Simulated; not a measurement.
# K2As2O8H4, r2SCAN: a self-consistent calculation at fixed positions

Program: an electronic-structure code (development build), plane waves with its own PAW datasets. The cell is a known structure type with other elements put in, at an estimated volume. It was generated, and needn't be a real material.

## Input

Lengths are in Å, energies in eV and positions fractional. Keys for the starting density, mixing and convergence are left out.

```yaml
crystal:
  lattice:
    - [0.0, 5.215917, 3.447302]
    - [0.0, -5.215917, 3.447302]
    - [5.260882, 0.0, -3.447302]
  atoms:
    - { symbol: K, position: [0.512, 0.512, 0.0] }
    - { symbol: K, position: [0.262, 0.762, 0.5] }
    - { symbol: As, position: [0.0, 0.0, 0.0] }
    - { symbol: As, position: [0.75, 0.25, 0.5] }
    - { symbol: O, position: [0.2815, 0.2125, 0.232] }
    - { symbol: O, position: [0.9805, 0.0495, 0.768] }
    - { symbol: O, position: [0.7995, 0.2305, 0.268] }
    - { symbol: O, position: [0.9625, 0.5315, 0.732] }
    - { symbol: O, position: [0.958, 0.726, 0.931] }
    - { symbol: O, position: [0.795, 0.027, 0.069] }
    - { symbol: O, position: [0.777, 0.045, 0.569] }
    - { symbol: O, position: [0.476, 0.208, 0.431] }
    - { symbol: H, position: [0.284, 0.359, 0.376] }
    - { symbol: H, position: [0.983, 0.908, 0.624] }
    - { symbol: H, position: [0.658, 0.233, 0.124] }
    - { symbol: H, position: [0.109, 0.534, 0.876] }
kpoints:
  mp_grid: { grid: [4, 4, 4], shift: [0.5, 0.5, 0.0] }
magnetization:
  spin_polarized: false
scf:
  occupations: { method: fermi_dirac }
  lower_state_search: "off"
hamiltonian:
  pseudopotentials: { kind: paw }
  xc: r2scan
basis:
  ecutwfc: 500
```

## Result

- Free energy: -17389.6569 eV per cell, -1086.8536 eV per atom (its zero depends on the PAW datasets)
- Energy extrapolated to zero smearing: -17389.5606 eV per cell
- Valence electrons: 100
- k-points at the start of the run: 15
- Spin: not polarised

Electrons near each atom are the smooth valence density's integral over a sphere (radii in Å: K 1.40, As 1.40, O 0.95, H 0.66). The spheres may overlap, only waves up to 11 Å⁻¹ are summed, and the values aren't ionic charges.

| Atom | Electrons |
|---|---|
| K 1 | 7.86 |
| K 2 | 7.86 |
| As 3 | 19.62 |
| As 4 | 19.62 |
| O 5 | 6.25 |
| O 6 | 6.25 |
| O 7 | 6.25 |
| O 8 | 6.25 |
| O 9 | 6.21 |
| O 10 | 6.21 |
| O 11 | 6.21 |
| O 12 | 6.21 |
| H 13 | 0.84 |
| H 14 | 0.84 |
| H 15 | 0.84 |
| H 16 | 0.84 |

Long-wave Fourier components of the smooth valence density, as its integral over the cell times exp(-iG·r), in electrons:

| h k l | d, Å | Re | Im |
|---|---|---|---|
| 0 1 0 | 5.047 | 18.7 | -19.3 |
| 0 1 -1 | 5.047 | 19.3 | 18.7 |
| 1 0 0 | 5.047 | 19.3 | 18.7 |
| 1 0 -1 | 5.047 | 18.7 | -19.3 |
| 1 -1 1 | 3.704 | 36.8 | 0.00 |
| 1 -1 -1 | 3.704 | 36.8 | 0.00 |
| 0 1 1 | 2.994 | -8.85 | 11.0 |
| 0 1 -2 | 2.994 | 11.0 | 8.85 |
| 1 0 1 | 2.994 | 11.0 | 8.85 |
| 1 0 -2 | 2.994 | -8.85 | 11.0 |
| 1 -2 0 | 2.978 | 9.95 | 6.31 |
| 1 -2 1 | 2.978 | -6.31 | 9.95 |
| 2 -1 0 | 2.978 | -6.31 | -9.95 |
| 2 -1 -1 | 2.978 | 9.95 | -6.31 |

This state isn't known to be the ground state.
